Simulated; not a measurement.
# CaMnO3, PBE with spin-orbit coupling: a self-consistent calculation at fixed positions

Program: an electronic-structure code (development build), plane waves with its own PAW datasets. The cell is a known structure type with other elements put in, at an estimated volume. It was generated, and needn't be a real material.

## Input

Lengths are in Å, energies in eV and positions fractional. Keys for the starting density, mixing and convergence are left out.

```yaml
crystal:
  lattice:
    - [2.67145425, 2.70370189, 0.0]
    - [2.67145425, -2.70370189, 0.0]
    - [0.0, 0.0, -3.80614305]
  atoms:
    - { symbol: Ca, position: [0.5, 0.5, 0.0] }
    - { symbol: Mn, position: [0.0, 0.0, 0.5], spin: 4.5, spin_axis: [0.0, 0.0, -1.0] }
    - { symbol: O, position: [0.0, 0.0, 0.0] }
    - { symbol: O, position: [0.5, 0.0, 0.5] }
    - { symbol: O, position: [0.0, 0.5, 0.5] }
kpoints:
  mp_grid: { grid: [5, 5, 5], shift: [0.5, 0.5, 0.5] }
magnetization:
  noncollinear: true
  spin_orbit: true
scf:
  occupations: { method: fermi_dirac, width: 0.0235 }
hamiltonian:
  pseudopotentials: { kind: paw_fr }
  xc: pbe
basis:
  ecutwfc: 420
```

## Result

- Free energy: -7421.8425 eV per cell, -1484.3685 eV per atom (its zero depends on the PAW datasets)
- Energy extrapolated to zero smearing: -7421.8425 eV per cell
- Valence electrons: 43
- k-points at the start of the run: 27
- Spin: spinor wavefunctions
- Total spin moment of the cell: about (0.0, 0.0, -3.0) μB

Electrons near each atom are the smooth valence density's integral over a sphere (radii in Å: Ca 1.40, Mn 1.40, O 0.95). The spheres may overlap, only waves up to 11 Å⁻¹ are summed, and the values aren't ionic charges. The spin moments are the program's own, under a smooth weight round each atom that overlaps its neighbours', so an atom can show some of a neighbour's spin and they needn't add up to the total.

| Atom | Electrons | Spin moment (x, y, z), μB |
|---|---|---|
| Ca 1 | 8.38 | 0.00, 0.00, -0.02 |
| Mn 2 | 15.78 | 0.00, 0.00, -2.48 |
| O 3 | 5.70 | 0.00, 0.00, -0.36 |
| O 4 | 5.70 | 0.00, 0.00, -0.37 |
| O 5 | 5.70 | 0.00, 0.00, -0.37 |

Long-wave Fourier components of the smooth valence density, as the integral over the cell of the density times exp(-iG·r), in electrons:

| h k l | d, Å | Re | Im |
|---|---|---|---|
| 0 0 1 | 3.806 | -9.89 | 0.00 |
| 0 1 0 | 3.801 | 9.88 | 0.00 |
| 1 0 0 | 3.801 | 9.88 | 0.00 |
| 1 -1 0 | 2.704 | 10.4 | 0.00 |
| 0 1 1 | 2.689 | -10.4 | 0.00 |
| 0 1 -1 | 2.689 | -10.4 | 0.00 |
| 1 0 1 | 2.689 | -10.4 | 0.00 |
| 1 0 -1 | 2.689 | -10.4 | 0.00 |
| 1 1 0 | 2.671 | 10.3 | 0.00 |
| 1 -1 1 | 2.204 | 6.20 | 0.00 |
| 1 -1 -1 | 2.204 | 6.20 | 0.00 |
| 1 1 1 | 2.187 | 6.12 | 0.00 |
| 1 1 -1 | 2.187 | 6.12 | 0.00 |
| 0 0 2 | 1.903 | 18.7 | 0.00 |

This state isn't known to be the ground state.
